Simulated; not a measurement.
# Y, PBE: a self-consistent calculation at fixed positions

Program: an electronic-structure code (development build), plane waves with its own PAW datasets. The system is an isolated atom, molecule or cluster in a periodic box.

## Input

Lengths are in Å, energies in eV and positions fractional. Keys for the starting density, mixing and convergence are left out.

```yaml
crystal:
  lattice:
    - [7.390787, 0.0, 0.0]
    - [0.0, 7.370605, 0.0]
    - [0.0, 0.0, 7.101412]
  atoms:
    - { symbol: "Y", position: [0.5, 0.5, 0.5], spin: 1.0 }
kpoints:
  mp_grid: { grid: [1, 1, 1], shift: [0.0, 0.0, 0.0] }
magnetization:
  spin_polarized: true
scf:
  occupations: { method: fermi_dirac }
hamiltonian:
  pseudopotentials: { kind: paw }
  xc: pbe
basis:
  ecutwfc: 420
```

## Result

- Free energy: -3845.0338 eV per cell, -3845.0338 eV per atom (its zero depends on the PAW datasets)
- Energy extrapolated to zero smearing: -3844.9887 eV per cell
- Valence electrons: 11
- k-points at the start of the run: 1 (the crystal's symmetry wasn't imposed)
- Spin: collinear
- Total spin moment of the cell: about 1.0 μB

Electrons near each atom are the smooth valence density's integral over a sphere (radii in Å: Y 1.40). The spheres may overlap, only waves up to 11 Å⁻¹ are summed, and the values aren't ionic charges. The spin moments are the program's own, from other spheres that don't overlap.

| Atom | Electrons | Spin moment, μB |
|---|---|---|
| Y 1 | 8.67 | 0.95 |

Long-wave Fourier components of the smooth valence density, as its integral over the cell times exp(-iG·r), in electrons:

| h k l | d, Å | Re | Im |
|---|---|---|---|
| 1 0 0 | 7.391 | -9.18 | 0.00 |
| 0 1 0 | 7.371 | -9.19 | 0.00 |
| 0 0 1 | 7.101 | -9.04 | 0.00 |
| 1 1 0 | 5.219 | 7.96 | 0.00 |
| 1 -1 0 | 5.219 | 7.96 | 0.00 |
| 1 0 1 | 5.121 | 7.80 | 0.00 |
| 1 0 -1 | 5.121 | 7.80 | 0.00 |
| 0 1 1 | 5.114 | 7.86 | 0.00 |
| 0 1 -1 | 5.114 | 7.86 | 0.00 |
| 1 1 1 | 4.205 | -6.94 | 0.00 |
| 1 1 -1 | 4.205 | -6.94 | 0.00 |
| 1 -1 1 | 4.205 | -6.94 | 0.00 |
| 1 -1 -1 | 4.205 | -6.94 | 0.00 |
| 2 0 0 | 3.695 | 6.43 | 0.00 |

This state isn't known to be the ground state.
